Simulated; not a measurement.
# Cs4Cu8Cl12, LDA: a self-consistent calculation at fixed positions

Program: an electronic-structure code (development build), plane waves with its own PAW datasets. The cell is disordered. It was generated, and needn't be a real material.

## Input

Lengths are in Å, energies in eV and positions fractional. Keys for the starting density, mixing and convergence are left out.

```yaml
crystal:
  lattice:
    - [8.284832, 0.497452, 0.700601]
    - [0.157979, 7.544349, -0.015517]
    - [-0.680568, -0.029942, 10.412927]
  atoms:
    - { symbol: Cs, position: [0.16845, 0.934243, 0.941513] }
    - { symbol: Cs, position: [0.67903, 0.157587, 0.928082] }
    - { symbol: Cs, position: [0.727784, 0.114743, 0.365814] }
    - { symbol: Cs, position: [0.338397, 0.215056, 0.623269] }
    - { symbol: Cu, position: [0.300728, 0.743139, 0.287463] }
    - { symbol: Cu, position: [0.630152, 0.620516, 0.856349] }
    - { symbol: Cu, position: [0.331434, 0.276989, 0.287384] }
    - { symbol: Cu, position: [0.013821, 0.370304, 0.222676] }
    - { symbol: Cu, position: [0.200066, 0.662445, 0.546778] }
    - { symbol: Cu, position: [0.970292, 0.706226, 0.347818] }
    - { symbol: Cu, position: [0.91675, 0.597276, 0.022749] }
    - { symbol: Cu, position: [0.940112, 0.093673, 0.656402] }
    - { symbol: Cl, position: [0.327506, 0.545372, 0.833461] }
    - { symbol: Cl, position: [0.100646, 0.02481, 0.252555] }
    - { symbol: Cl, position: [0.699022, 0.811591, 0.133869] }
    - { symbol: Cl, position: [0.50827, 0.788626, 0.471741] }
    - { symbol: Cl, position: [0.009327, 0.406619, 0.479866] }
    - { symbol: Cl, position: [0.552967, 0.50943, 0.273146] }
    - { symbol: Cl, position: [0.989993, 0.533362, 0.709495] }
    - { symbol: Cl, position: [0.421028, 0.783839, 0.698127] }
    - { symbol: Cl, position: [0.598959, 0.534025, 0.605362] }
    - { symbol: Cl, position: [0.447926, 0.993401, 0.160187] }
    - { symbol: Cl, position: [0.803517, 0.752479, 0.602956] }
    - { symbol: Cl, position: [0.10515, 0.367925, 0.891645] }
kpoints:
  mp_grid: { grid: [2, 3, 2], shift: [0.5, 0.0, 0.0] }
magnetization:
  spin_polarized: false
scf:
  occupations: { method: gaussian, width: 0.0105 }
  lower_state_search: "off"
hamiltonian:
  pseudopotentials: { kind: paw }
  xc: lda
basis:
  ecutwfc: 420
```

## Result

- Free energy: -86990.6986 eV per cell, -3624.6124 eV per atom (its zero depends on the PAW datasets)
- Energy extrapolated to zero smearing: -86990.6981 eV per cell
- Valence electrons: 272
- k-points at the start of the run: 6
- Spin: not polarised

Electrons near each atom are the smooth valence density's integral over a sphere (radii in Å: Cs 1.40, Cu 1.40, Cl 1.28). The spheres may overlap, only waves up to 11 Å⁻¹ are summed, and the values aren't ionic charges.

| Atom | Electrons |
|---|---|
| Cs 1 | 6.67 |
| Cs 2 | 6.66 |
| Cs 3 | 6.69 |
| Cs 4 | 6.67 |
| Cu 5 | 18.02 |
| Cu 6 | 17.99 |
| Cu 7 | 17.99 |
| Cu 8 | 18.04 |
| Cu 9 | 18.00 |
| Cu 10 | 17.97 |
| Cu 11 | 18.02 |
| Cu 12 | 17.99 |
| Cl 13 | 6.15 |
| Cl 14 | 6.11 |
| Cl 15 | 6.11 |
| Cl 16 | 6.16 |
| Cl 17 | 6.11 |
| Cl 18 | 6.08 |
| Cl 19 | 6.13 |
| Cl 20 | 6.21 |
| Cl 21 | 6.21 |
| Cl 22 | 6.18 |
| Cl 23 | 6.08 |
| Cl 24 | 6.14 |

Long-wave Fourier components of the smooth valence density, as its integral over the cell times exp(-iG·r), in electrons:

| h k l | d, Å | Re | Im |
|---|---|---|---|
| 0 0 1 | 10.433 | -22.9 | -25.9 |
| 1 0 0 | 8.301 | 33.5 | -18.5 |
| 0 1 0 | 7.521 | -42.1 | 37.9 |
| 1 0 1 | 6.558 | -32.0 | 15.6 |
| 1 0 -1 | 6.435 | 20.8 | 33.9 |
| 0 1 -1 | 6.124 | -1.41 | -7.83 |
| 0 1 1 | 6.079 | -12.4 | -7.16 |
| 1 1 0 | 5.811 | -16.4 | -7.60 |
| 1 -1 0 | 5.363 | -8.81 | 9.44 |
| 0 0 2 | 5.216 | -36.3 | 8.85 |
| 1 1 1 | 5.093 | -12.1 | 4.54 |
| 1 1 -1 | 5.061 | -43.4 | -50.9 |
| 1 -1 1 | 4.805 | -9.07 | 6.06 |
| 1 -1 -1 | 4.735 | 24.1 | -40.4 |

This state isn't known to be the ground state.
